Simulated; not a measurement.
# PbF4, a composed functional: a self-consistent calculation at fixed positions

Program: an electronic-structure code (development build), plane waves with its own PAW datasets. The cell is a known structure type with other elements put in, at an estimated volume. It was generated, and needn't be a real material.

## Input

Lengths are in Å, energies in eV and positions fractional. Keys for the starting density, mixing and convergence are left out.

```yaml
crystal:
  lattice:
    - [0.0, 4.219367, 0.0]
    - [4.219367, 0.0, 0.0]
    - [2.109684, 2.109684, -4.130813]
  atoms:
    - { symbol: Pb, position: [0.0, 0.0, 0.0] }
    - { symbol: F, position: [0.237, 0.237, 0.526] }
    - { symbol: F, position: [0.763, 0.763, 0.474] }
    - { symbol: F, position: [0.5, 0.0, 0.0] }
    - { symbol: F, position: [0.0, 0.5, 0.0] }
kpoints:
  mp_grid: { grid: [5, 5, 4], shift: [0.5, 0.5, 0.0] }
magnetization:
  spin_polarized: false
scf:
  occupations: { method: gaussian, width: 0.0152 }
  lower_state_search: "off"
hamiltonian:
  pseudopotentials: { kind: paw }
  xc: { exchange: r2scan, correlation: pbesol }
basis:
  ecutwfc: 500
```

## Result

- Free energy: -15179.4149 eV per cell, -3035.8830 eV per atom (its zero depends on the PAW datasets)
- Energy extrapolated to zero smearing: -15179.4149 eV per cell
- Valence electrons: 42
- k-points at the start of the run: 33
- Spin: not polarised

Electrons near each atom are the smooth valence density's integral over a sphere (radii in Å: Pb 1.40, F 0.96). The spheres may overlap, only waves up to 11 Å⁻¹ are summed, and the values aren't ionic charges.

| Atom | Electrons |
|---|---|
| Pb 1 | 12.23 |
| F 2 | 6.72 |
| F 3 | 6.72 |
| F 4 | 6.78 |
| F 5 | 6.78 |

Long-wave Fourier components of the smooth valence density, as its integral over the cell times exp(-iG·r), in electrons:

| h k l | d, Å | Re | Im |
|---|---|---|---|
| 0 0 1 | 4.131 | 9.42 | 0.00 |
| 0 1 1 | 3.758 | 9.81 | 0.00 |
| 1 0 1 | 3.758 | 9.81 | 0.00 |
| 0 1 0 | 3.758 | 9.81 | 0.00 |
| 1 0 0 | 3.758 | 9.81 | 0.00 |
| 1 1 1 | 2.983 | 7.27 | 0.00 |
| 1 -1 0 | 2.983 | 7.27 | 0.00 |
| 1 1 0 | 2.419 | -13.1 | 0.00 |
| 1 -1 1 | 2.419 | -13.1 | 0.00 |
| 1 -1 -1 | 2.419 | -13.1 | 0.00 |
| 1 1 2 | 2.419 | -13.1 | 0.00 |
| 0 1 2 | 2.306 | 3.20 | 0.00 |
| 0 1 -1 | 2.306 | 3.20 | 0.00 |
| 1 0 2 | 2.306 | 3.20 | 0.00 |

This state isn't known to be the ground state.
